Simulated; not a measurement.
# P4Hf2, r2SCAN: a self-consistent calculation at fixed positions

Program: an electronic-structure code (development build), plane waves with its own PAW datasets. The cell is a known structure type with other elements put in, at an estimated volume. It was generated, and needn't be a real material.

## Input

Lengths are in Å, energies in eV and positions fractional. Keys for the starting density, mixing and convergence are left out.

```yaml
crystal:
  lattice:
    - [0.0, 3.213278, 0.0]
    - [4.310742, -1.606639, 0.0]
    - [-0.597073, 1.606639, -6.599584]
  atoms:
    - { symbol: P, position: [0.138, 0.2519, 0.9759] }
    - { symbol: P, position: [0.862, 0.7481, 0.0241] }
    - { symbol: P, position: [0.5988, 0.8008, 0.6032] }
    - { symbol: P, position: [0.4012, 0.1992, 0.3968] }
    - { symbol: Hf, position: [0.8418, 0.3901, 0.7065] }
    - { symbol: Hf, position: [0.1582, 0.6099, 0.2935] }
kpoints:
  mp_grid: { grid: [6, 4, 3], shift: [0.5, 0.0, 0.0] }
magnetization:
  spin_polarized: false
scf:
  occupations: { method: fermi_dirac }
  lower_state_search: "off"
hamiltonian:
  pseudopotentials: { kind: paw }
  xc: r2scan
basis:
  ecutwfc: 500
```

## Result

- Free energy: -34505.9590 eV per cell, -5750.9932 eV per atom (its zero depends on the PAW datasets)
- Energy extrapolated to zero smearing: -34505.9054 eV per cell
- Valence electrons: 72
- k-points at the start of the run: 36
- Spin: not polarised

Electrons near each atom are the smooth valence density's integral over a sphere (radii in Å: P 1.39, Hf 1.40). The spheres may overlap, only waves up to 11 Å⁻¹ are summed, and the values aren't ionic charges.

| Atom | Electrons |
|---|---|
| P 1 | 4.95 |
| P 2 | 4.95 |
| P 3 | 4.89 |
| P 4 | 4.89 |
| Hf 5 | 24.54 |
| Hf 6 | 24.54 |

Long-wave Fourier components of the smooth valence density, as the integral over the cell of the density times exp(-iG·r), in electrons:

| h k l | d, Å | Re | Im |
|---|---|---|---|
| 0 0 1 | 6.600 | -11.2 | 0.00 |
| 0 1 0 | 4.293 | -30.6 | 0.00 |
| 0 1 -1 | 3.757 | -15.2 | 0.00 |
| 0 1 1 | 3.459 | 28.0 | 0.00 |
| 0 0 2 | 3.300 | -26.4 | 0.00 |
| 1 0 0 | 2.954 | 18.2 | 0.00 |
| 1 -1 1 | 2.954 | 18.2 | 0.00 |
| 1 0 1 | 2.914 | -29.2 | 0.00 |
| 1 -1 0 | 2.914 | -29.2 | 0.00 |
| 0 1 -2 | 2.738 | 29.0 | 0.00 |
| 1 0 -1 | 2.521 | 23.6 | 0.00 |
| 1 -1 2 | 2.521 | 23.6 | 0.00 |
| 0 1 2 | 2.509 | 12.8 | 0.00 |
| 1 0 2 | 2.448 | 1.49 | 0.00 |

This state isn't known to be the ground state.
